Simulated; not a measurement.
# Cl6B2, a composed functional: a self-consistent calculation at fixed positions

Program: an electronic-structure code (development build), plane waves with its own PAW datasets. The cell is a known structure type with other elements put in, at an estimated volume. It was generated, and needn't be a real material.

## Input

Lengths are in Å, energies in eV and positions fractional. Keys for the starting density, mixing and convergence are left out.

```yaml
crystal:
  lattice:
    - [0.0, 6.669886, 0.0]
    - [5.812677, -3.334943, 0.0]
    - [-1.810774, 3.334943, -5.571286]
  atoms:
    - { symbol: Cl, position: [0.7369, 0.0, 0.0] }
    - { symbol: Cl, position: [0.2631, 0.0, 0.0] }
    - { symbol: Cl, position: [0.30765, 0.1744, 0.5591] }
    - { symbol: Cl, position: [0.69235, 0.8256, 0.4409] }
    - { symbol: Cl, position: [0.17873, 0.55276, 0.1953] }
    - { symbol: Cl, position: [0.82127, 0.44724, 0.8047] }
    - { symbol: B, position: [0.34131, 0.91264, 0.23002] }
    - { symbol: B, position: [0.65869, 0.08736, 0.76998] }
kpoints:
  mp_grid: { grid: [2, 2, 2], shift: [0, 0, 0] }
magnetization:
  spin_polarized: false
scf:
  occupations: { method: fermi_dirac }
hamiltonian:
  pseudopotentials: { kind: paw }
  xc:
    exchange: pbe
    correlation: pbe
    exx: { coeff: 0.202, omega: 0.169 }
basis:
  ecutwfc: 420
```

## Result

The hybrid ran on the mesh above. Its free energy and density were then corrected to a 4×3×3 mesh, by adding the change that a PBE run showed between the two meshes.

- Free energy: -6795.0121 eV per cell, -849.3765 eV per atom (its zero depends on the PAW datasets)
- Valence electrons: 48
- k-points at the start of the run: 6
- Spin: not polarised

Electrons near each atom are the smooth valence density's integral over a sphere (radii in Å: Cl 1.28, B 1.15). The spheres may overlap, only waves up to 11 Å⁻¹ are summed, and the values aren't ionic charges.

| Atom | Electrons |
|---|---|
| Cl 1 | 6.11 |
| Cl 2 | 6.11 |
| Cl 3 | 6.13 |
| Cl 4 | 6.13 |
| Cl 5 | 6.13 |
| Cl 6 | 6.13 |
| B 7 | 2.25 |
| B 8 | 2.25 |

Long-wave Fourier components of the smooth valence density, as its integral over the cell times exp(-iG·r), in electrons:

| h k l | d, Å | Re | Im |
|---|---|---|---|
| 0 0 1 | 5.571 | 4.89 | 0.00 |
| 0 1 0 | 5.528 | 9.16 | 0.00 |
| 1 0 0 | 5.448 | -2.36 | 0.00 |
| 1 -1 1 | 5.448 | -2.36 | 0.00 |
| 1 -1 0 | 4.782 | -4.74 | 0.00 |
| 1 0 1 | 4.782 | -4.74 | 0.00 |
| 0 1 -1 | 4.721 | -5.63 | 0.00 |
| 0 1 1 | 3.430 | 8.61 | 0.00 |
| 1 0 -1 | 3.369 | 9.20 | 0.00 |
| 1 -1 2 | 3.369 | 9.20 | 0.00 |
| 1 1 0 | 3.350 | -9.41 | 0.00 |
| 1 -2 1 | 3.350 | -9.41 | 0.00 |
| 2 -1 1 | 3.335 | 10.5 | 0.00 |
| 1 -1 -1 | 2.909 | -11.8 | 0.00 |

This state isn't known to be the ground state.
